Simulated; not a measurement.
# Pd3YbBRhHg2, r2SCAN: a self-consistent calculation at fixed positions

Program: an electronic-structure code (development build), plane waves with its own PAW datasets. The cell is a stack of two films. It was generated, and needn't be a real material.

## Input

Lengths are in Å, energies in eV and positions fractional. Keys for the starting density, mixing and convergence are left out.

```yaml
crystal:
  lattice:
    - [4.446946, -0.044264, -0.029045]
    - [-0.044264, 4.304327, -0.035461]
    - [-0.049045, -0.05988, 7.375545]
  atoms:
    - { symbol: Pd, position: [0.287232, 0.364217, 0.385865] }
    - { symbol: Pd, position: [0.3007, 0.878036, 0.129782] }
    - { symbol: Pd, position: [0.796782, 0.876164, 0.38425] }
    - { symbol: Yb, position: [0.796629, 0.386664, 0.123161] }
    - { symbol: B, position: [0.298243, 0.863683, 0.366632] }
    - { symbol: Rh, position: [0.269647, 0.373531, 0.849055] }
    - { symbol: Hg, position: [0.269036, 0.875438, 0.632862] }
    - { symbol: Hg, position: [0.760989, 0.378855, 0.624329] }
kpoints:
  mp_grid: { grid: [4, 4, 3], shift: [0.0, 0.0, 0.0] }
magnetization:
  spin_polarized: true
scf:
  occupations: { method: fermi_dirac }
hamiltonian:
  pseudopotentials: { kind: paw }
  xc: r2scan
basis:
  ecutwfc: 500
```

## Result

- Free energy: -68990.8018 eV per cell, -8623.8502 eV per atom (its zero depends on the PAW datasets)
- Energy extrapolated to zero smearing: -68990.7155 eV per cell
- Valence electrons: 138
- k-points at the start of the run: 26
- Spin: collinear
- Total spin moment of the cell: about 0.4 μB

Electrons near each atom are the smooth valence density's integral over a sphere (radii in Å: Pd 1.40, Yb 1.40, B 1.15, Rh 1.40, Hg 1.40). The spheres may overlap, only waves up to 11 Å⁻¹ are summed, and the values aren't ionic charges. The spin moments are the program's own, from other spheres that don't overlap.

| Atom | Electrons | Spin moment, μB |
|---|---|---|
| Pd 1 | 17.58 | 0.00 |
| Pd 2 | 17.66 | 0.00 |
| Pd 3 | 17.55 | 0.00 |
| Yb 4 | 22.03 | 0.40 |
| B 5 | 3.87 | 0.00 |
| Rh 6 | 16.21 | 0.02 |
| Hg 7 | 18.97 | 0.00 |
| Hg 8 | 18.71 | 0.00 |

Long-wave Fourier components of the smooth valence density, as its integral over the cell times exp(-iG·r), in electrons:

| h k l | d, Å | Re | Im |
|---|---|---|---|
| 0 0 1 | 7.374 | -15.6 | -12.3 |
| 1 0 0 | 4.446 | -1.16 | -10.8 |
| 0 1 0 | 4.303 | -11.9 | -11.3 |
| 1 0 -1 | 3.830 | -12.1 | -0.19 |
| 1 0 1 | 3.785 | 12.5 | -5.40 |
| 0 1 -1 | 3.744 | -14.9 | -1.75 |
| 0 1 1 | 3.690 | -3.32 | -13.1 |
| 0 0 2 | 3.687 | -2.68 | -20.2 |
| 1 -1 0 | 3.124 | -15.6 | -13.8 |
| 1 1 0 | 3.061 | 9.30 | -18.0 |
| 1 -1 1 | 2.879 | -10.1 | -5.02 |
| 1 -1 -1 | 2.874 | -16.0 | -0.72 |
| 1 0 -2 | 2.857 | -14.7 | 6.83 |
| 1 1 -1 | 2.848 | 0.97 | -18.0 |

This state isn't known to be the ground state.
